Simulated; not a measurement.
# Nb5Pd4Ge4, r2SCAN: a self-consistent calculation at fixed positions

Program: an electronic-structure code (development build), plane waves with its own PAW datasets. The cell is a known structure type with other elements put in, then strained and with its atoms displaced. It was generated, and needn't be a real material.

## Input

Lengths are in Å, energies in eV and positions fractional. Keys for the starting density, mixing and convergence are left out.

```yaml
crystal:
  lattice:
    - [0.011926, 0.0092, 3.626188]
    - [5.080627, -4.959513, 1.816955]
    - [5.208919, 5.099731, -1.783164]
  atoms:
    - { symbol: Nb, position: [0.027893, 0.990812, 0.005324] }
    - { symbol: Nb, position: [0.407584, 0.924621, 0.711626] }
    - { symbol: Nb, position: [0.317994, 0.324819, 0.943035] }
    - { symbol: Nb, position: [0.601001, 0.082642, 0.295396] }
    - { symbol: Nb, position: [0.664674, 0.682735, 0.063533] }
    - { symbol: Pd, position: [0.078988, 0.306007, 0.52382] }
    - { symbol: Pd, position: [0.4184, 0.481497, 0.280088] }
    - { symbol: Pd, position: [0.881141, 0.719182, 0.474724] }
    - { symbol: Pd, position: [0.588294, 0.504433, 0.708563] }
    - { symbol: Ge, position: [0.22522, 0.793435, 0.291725] }
    - { symbol: Ge, position: [0.063204, 0.706471, 0.835168] }
    - { symbol: Ge, position: [0.752554, 0.16552, 0.709536] }
    - { symbol: Ge, position: [0.929165, 0.311656, 0.188504] }
kpoints:
  mp_grid: { grid: [5, 3, 3], shift: [0.0, 0.0, 0.0] }
magnetization:
  spin_polarized: false
scf:
  occupations: { method: tetrahedron }
  lower_state_search: "off"
hamiltonian:
  pseudopotentials: { kind: paw }
  xc: r2scan
basis:
  ecutwfc: 500
```

## Result

- Free energy: -67974.7171 eV per cell, -5228.8244 eV per atom (its zero depends on the PAW datasets)
- Valence electrons: 193
- k-points at the start of the run: 23
- Spin: not polarised

Electrons near each atom are the smooth valence density's integral over a sphere (radii in Å: Nb 1.40, Pd 1.40, Ge 1.40). The spheres may overlap, only waves up to 11 Å⁻¹ are summed, and the values aren't ionic charges.

| Atom | Electrons |
|---|---|
| Nb 1 | 11.89 |
| Nb 2 | 11.65 |
| Nb 3 | 11.53 |
| Nb 4 | 11.49 |
| Nb 5 | 11.71 |
| Pd 6 | 17.69 |
| Pd 7 | 18.07 |
| Pd 8 | 17.74 |
| Pd 9 | 17.71 |
| Ge 10 | 14.10 |
| Ge 11 | 13.99 |
| Ge 12 | 13.85 |
| Ge 13 | 14.16 |

Long-wave Fourier components of the smooth valence density, as its integral over the cell times exp(-iG·r), in electrons:

| h k l | d, Å | Re | Im |
|---|---|---|---|
| 0 0 1 | 7.295 | -8.43 | -1.94 |
| 0 1 0 | 7.097 | -18.5 | 1.46 |
| 0 1 1 | 5.143 | 7.41 | 5.91 |
| 0 1 -1 | 5.033 | 5.83 | -2.09 |
| 0 0 2 | 3.648 | -24.0 | 0.15 |
| 0 2 0 | 3.549 | -20.4 | 5.00 |
| 1 1 0 | 3.427 | 13.9 | 2.53 |
| 1 0 0 | 3.417 | 7.13 | 2.26 |
| 1 0 -1 | 3.413 | 5.96 | -4.15 |
| 1 1 -1 | 3.406 | 11.1 | 1.43 |
| 0 1 2 | 3.273 | -13.7 | 4.19 |
| 0 2 1 | 3.219 | 18.4 | 3.04 |
| 0 1 -2 | 3.216 | 22.7 | 1.79 |
| 0 2 -1 | 3.164 | -2.09 | -5.21 |

This state isn't known to be the ground state.
